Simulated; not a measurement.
# Te, r2SCAN: a self-consistent calculation at fixed positions

Program: an electronic-structure code (development build), plane waves with its own PAW datasets. The system is an isolated atom, molecule or cluster in a periodic box.

## Input

Lengths are in Å, energies in eV and positions fractional. Keys for the starting density, mixing and convergence are left out.

```yaml
crystal:
  lattice:
    - [11.981237, 0.0, 0.0]
    - [0.0, 11.467641, 0.0]
    - [0.0, 0.0, 10.240139]
  atoms:
    - { symbol: Te, position: [0.885595, 0.389189, 0.663522] }
kpoints:
  mp_grid: { grid: [1, 1, 1], shift: [0.0, 0.0, 0.0] }
magnetization:
  spin_polarized: false
scf:
  occupations: { method: fermi_dirac }
  lower_state_search: "off"
hamiltonian:
  pseudopotentials: { kind: paw }
  xc: r2scan
basis:
  ecutwfc: 500
```

## Result

- Free energy: -6991.7667 eV per cell, -6991.7667 eV per atom (its zero depends on the PAW datasets)
- Energy extrapolated to zero smearing: -6991.5758 eV per cell
- Valence electrons: 16
- k-points at the start of the run: 1
- Spin: not polarised

Electrons near each atom are the smooth valence density's integral over a sphere (radii in Å: Te 1.40). The spheres may overlap, only waves up to 11 Å⁻¹ are summed, and the values aren't ionic charges.

| Atom | Electrons |
|---|---|
| Te 1 | 13.81 |

Long-wave Fourier components of the smooth valence density, as its integral over the cell times exp(-iG·r), in electrons:

| h k l | d, Å | Re | Im |
|---|---|---|---|
| 1 0 0 | 11.981 | 11.5 | 10.1 |
| 0 1 0 | 11.468 | -11.7 | -9.80 |
| 0 0 1 | 10.240 | -7.81 | 12.9 |
| 1 1 0 | 8.284 | -2.27 | -14.5 |
| 1 -1 0 | 8.284 | -14.7 | -0.33 |
| 1 0 1 | 7.784 | -13.8 | 4.41 |
| 1 0 -1 | 7.784 | 2.53 | -14.3 |
| 0 1 1 | 7.638 | 13.7 | -4.70 |
| 0 1 -1 | 7.638 | -2.20 | 14.3 |
| 1 1 1 | 6.441 | 12.9 | 5.26 |
| 1 1 -1 | 6.441 | -10.6 | 8.94 |
| 1 -1 1 | 6.441 | 7.45 | -11.7 |
| 1 -1 -1 | 6.441 | 6.91 | 12.1 |
| 2 0 0 | 5.991 | 1.81 | 13.5 |

This state isn't known to be the ground state.
